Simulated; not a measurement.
# Cu4Sc2, a composed functional: a self-consistent calculation at fixed positions

Program: an electronic-structure code (development build), plane waves with its own PAW datasets. The cell is a known structure type with other elements put in, at an estimated volume. It was generated, and needn't be a real material.

## Input

Lengths are in Å, energies in eV and positions fractional. Keys for the starting density, mixing and convergence are left out.

```yaml
crystal:
  lattice:
    - [0.0, 3.481838, 3.481838]
    - [3.481838, 0.0, 3.481838]
    - [3.481838, 3.481838, 0.0]
  atoms:
    - { symbol: Cu, position: [0.625, 0.625, 0.625], spin: 1.0 }
    - { symbol: Cu, position: [0.125, 0.625, 0.625], spin: -1.0 }
    - { symbol: Cu, position: [0.625, 0.625, 0.125], spin: 1.0 }
    - { symbol: Cu, position: [0.625, 0.125, 0.625], spin: -1.0 }
    - { symbol: Sc, position: [0.0, 0.0, 0.0] }
    - { symbol: Sc, position: [0.25, 0.25, 0.25] }
kpoints:
  mp_grid: { grid: [3, 3, 3], shift: [0, 0, 0] }
magnetization:
  spin_polarized: true
scf:
  occupations: { method: gaussian, width: 0.1766 }
hamiltonian:
  pseudopotentials: { kind: paw }
  xc:
    exchange: pbe
    correlation: pbe
    exx: [{ coeff: 0.177, omega: 0.64 }, { coeff: 0.053 }]
basis:
  ecutwfc: 420
```

## Result

The hybrid ran on the mesh above. Its free energy and density were then corrected to a 5×5×5 mesh, by adding the change that a PBE run showed between the two meshes.

- Free energy: -30770.6501 eV per cell, -5128.4417 eV per atom (its zero depends on the PAW datasets)
- Valence electrons: 98
- k-points at the start of the run: 8
- Spin: collinear
- Total spin moment of the cell: about -0.4 μB

Electrons near each atom are the smooth valence density's integral over a sphere (radii in Å: Cu 1.40, Sc 1.40). The spheres may overlap, only waves up to 11 Å⁻¹ are summed, and the values aren't ionic charges. The spin moments are the program's own, from other spheres that don't overlap.

| Atom | Electrons | Spin moment, μB |
|---|---|---|
| Cu 1 | 19.03 | -0.05 |
| Cu 2 | 19.03 | -0.05 |
| Cu 3 | 19.03 | -0.05 |
| Cu 4 | 19.03 | -0.05 |
| Sc 5 | 9.42 | -0.04 |
| Sc 6 | 9.42 | -0.04 |

Long-wave Fourier components of the smooth valence density, as the integral over the cell of the density times exp(-iG·r), in electrons:

| h k l | d, Å | Re | Im |
|---|---|---|---|
| 0 1 0 | 4.021 | -15.3 | 15.3 |
| 1 0 0 | 4.021 | -15.3 | 15.3 |
| 1 1 1 | 4.021 | -15.3 | -15.3 |
| 0 0 1 | 4.021 | -15.3 | 15.3 |
| 1 -1 0 | 2.462 | 10.3 | 0.00 |
| 0 1 -1 | 2.462 | 10.3 | 0.00 |
| 1 0 -1 | 2.462 | 10.3 | 0.00 |
| 1 2 1 | 2.462 | 10.3 | 0.00 |
| 2 1 1 | 2.462 | 10.3 | 0.00 |
| 1 1 2 | 2.462 | 10.3 | 0.00 |
| 0 2 1 | 2.100 | 21.0 | 21.0 |
| 1 1 -1 | 2.100 | 21.0 | -21.0 |
| 1 2 0 | 2.100 | 21.0 | 21.0 |
| 1 -1 1 | 2.100 | 21.0 | -21.0 |

This state isn't known to be the ground state. The atoms' spin moments are those before the correction to the finer mesh.
